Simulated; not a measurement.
# LaAs2Zn2, PBE: a self-consistent calculation at fixed positions

Program: an electronic-structure code (development build), plane waves with its own PAW datasets. The cell is a known structure type with other elements put in, then strained and with its atoms displaced. It was generated, and needn't be a real material.

## Input

Lengths are in Å, energies in eV and positions fractional. Keys for the starting density, mixing and convergence are left out.

```yaml
crystal:
  lattice:
    - [0.077009, 3.940923, 0.00029]
    - [3.967153, 0.077009, -0.014383]
    - [2.045751, 2.008489, -6.718647]
  atoms:
    - { symbol: La, position: [0.017496, 0.963449, 0.007142] }
    - { symbol: As, position: [0.338224, 0.400865, 0.274258] }
    - { symbol: As, position: [0.628071, 0.652466, 0.720813] }
    - { symbol: Zn, position: [0.724492, 0.237158, 0.49906] }
    - { symbol: Zn, position: [0.26617, 0.808221, 0.474568] }
kpoints:
  mp_grid: { grid: [5, 5, 3], shift: [0.0, 0.5, 0.0] }
magnetization:
  spin_polarized: false
scf:
  occupations: { method: fermi_dirac }
  lower_state_search: "off"
hamiltonian:
  pseudopotentials: { kind: paw }
  xc: pbe
basis:
  ecutwfc: 420
```

## Result

- Free energy: -22602.8410 eV per cell, -4520.5682 eV per atom (its zero depends on the PAW datasets)
- Energy extrapolated to zero smearing: -22602.8057 eV per cell
- Valence electrons: 65
- k-points at the start of the run: 38
- Spin: not polarised

Electrons near each atom are the smooth valence density's integral over a sphere (radii in Å: La 1.40, As 1.40, Zn 1.40). The spheres may overlap, only waves up to 11 Å⁻¹ are summed, and the values aren't ionic charges.

| Atom | Electrons |
|---|---|
| La 1 | 8.17 |
| As 2 | 14.33 |
| As 3 | 14.23 |
| Zn 4 | 11.52 |
| Zn 5 | 11.54 |

Long-wave Fourier components of the smooth valence density, as its integral over the cell times exp(-iG·r), in electrons:

| h k l | d, Å | Re | Im |
|---|---|---|---|
| 0 0 1 | 6.712 | -17.7 | -2.26 |
| 0 1 1 | 3.810 | -10.6 | 3.27 |
| 0 1 0 | 3.795 | -6.54 | 3.44 |
| 1 0 0 | 3.780 | -11.1 | -2.20 |
| 1 0 1 | 3.779 | -9.04 | -2.66 |
| 0 0 2 | 3.356 | 1.75 | 1.81 |
| 0 1 2 | 2.978 | 22.9 | -1.87 |
| 1 0 -1 | 2.957 | 24.9 | 1.15 |
| 0 1 -1 | 2.957 | 15.0 | -0.81 |
| 1 0 2 | 2.956 | 20.8 | 1.59 |
| 1 1 1 | 2.850 | 7.29 | -0.16 |
| 1 -1 0 | 2.741 | 5.47 | 1.26 |
| 1 1 2 | 2.628 | 14.6 | 0.99 |
| 1 1 0 | 2.619 | 15.1 | -1.12 |

This state isn't known to be the ground state.
